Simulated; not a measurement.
# Dy2Ru4Si4, r2SCAN: a self-consistent calculation at fixed positions

Program: an electronic-structure code (development build), plane waves with its own PAW datasets. The cell is a slab in vacuum. It was generated, and needn't be a real material.

## Input

Lengths are in Å, energies in eV and positions fractional. Keys for the starting density, mixing and convergence are left out.

```yaml
crystal:
  lattice:
    - [5.506332, 0.0, 0.0]
    - [1.61093, -3.700492, 0.0]
    - [0.0, 0.0, 23.57058835]
  atoms:
    - { symbol: Dy, position: [0.292185, 0.827203, 0.47988187] }
    - { symbol: Dy, position: [0.61342, 0.668539, 0.63938109] }
    - { symbol: Ru, position: [0.708505, 0.127588, 0.43818268] }
    - { symbol: Ru, position: [0.034707, 0.958613, 0.59755013] }
    - { symbol: Ru, position: [0.533343, 0.744112, 0.36061892] }
    - { symbol: Ru, position: [0.878769, 0.559277, 0.51931901] }
    - { symbol: Si, position: [0.359726, 0.327175, 0.37272192] }
    - { symbol: Si, position: [0.702283, 0.144722, 0.53785847] }
    - { symbol: Si, position: [0.88986, 0.540248, 0.42211467] }
    - { symbol: Si, position: [0.201228, 0.386265, 0.58363948] }
kpoints:
  mp_grid: { grid: [4, 5, 1], shift: [0.5, 0.5, 0.0] }
magnetization:
  spin_polarized: false
scf:
  occupations: { method: methfessel_paxton, width: 0.1121 }
hamiltonian:
  pseudopotentials: { kind: paw }
  xc: r2scan
efield:
  axis: 3
  dipole_correction: true
  amplitude: 0.059
basis:
  ecutwfc: 500
```

## Result

- Free energy: -47347.3124 eV per cell, -4734.7312 eV per atom (its zero depends on the PAW datasets)
- Energy extrapolated to zero smearing: -47347.3000 eV per cell
- Valence electrons: 120
- k-points at the start of the run: 10
- Spin: not polarised

Electrons near each atom are the smooth valence density's integral over a sphere (radii in Å: Dy 1.40, Ru 1.40, Si 1.40). The spheres may overlap, only waves up to 11 Å⁻¹ are summed, and the values aren't ionic charges.

| Atom | Electrons |
|---|---|
| Dy 1 | 17.86 |
| Dy 2 | 17.80 |
| Ru 3 | 15.73 |
| Ru 4 | 15.74 |
| Ru 5 | 15.45 |
| Ru 6 | 15.90 |
| Si 7 | 3.97 |
| Si 8 | 4.44 |
| Si 9 | 4.28 |
| Si 10 | 4.27 |

Long-wave Fourier components of the smooth valence density, as its integral over the cell times exp(-iG·r), in electrons:

| h k l | d, Å | Re | Im |
|---|---|---|---|
| 0 0 1 | 23.571 | -99.3 | 3.76 |
| 0 0 2 | 11.785 | 50.8 | -4.51 |
| 0 0 3 | 7.857 | -4.38 | 0.98 |
| 0 0 4 | 5.893 | -16.2 | 5.68 |
| 1 0 0 | 5.049 | -9.92 | 16.3 |
| 1 0 1 | 4.937 | 0.33 | -0.35 |
| 1 0 -1 | 4.937 | 5.53 | -23.1 |
| 0 0 5 | 4.714 | 8.45 | -12.5 |
| 1 0 2 | 4.641 | 13.7 | -17.1 |
| 1 0 -2 | 4.641 | 9.99 | 19.5 |
| 1 0 3 | 4.247 | -19.0 | 27.3 |
| 1 0 -3 | 4.247 | -23.5 | -10.6 |
| 0 0 6 | 3.928 | 11.5 | 16.2 |
| 1 0 4 | 3.834 | 10.5 | -26.1 |

This state isn't known to be the ground state.
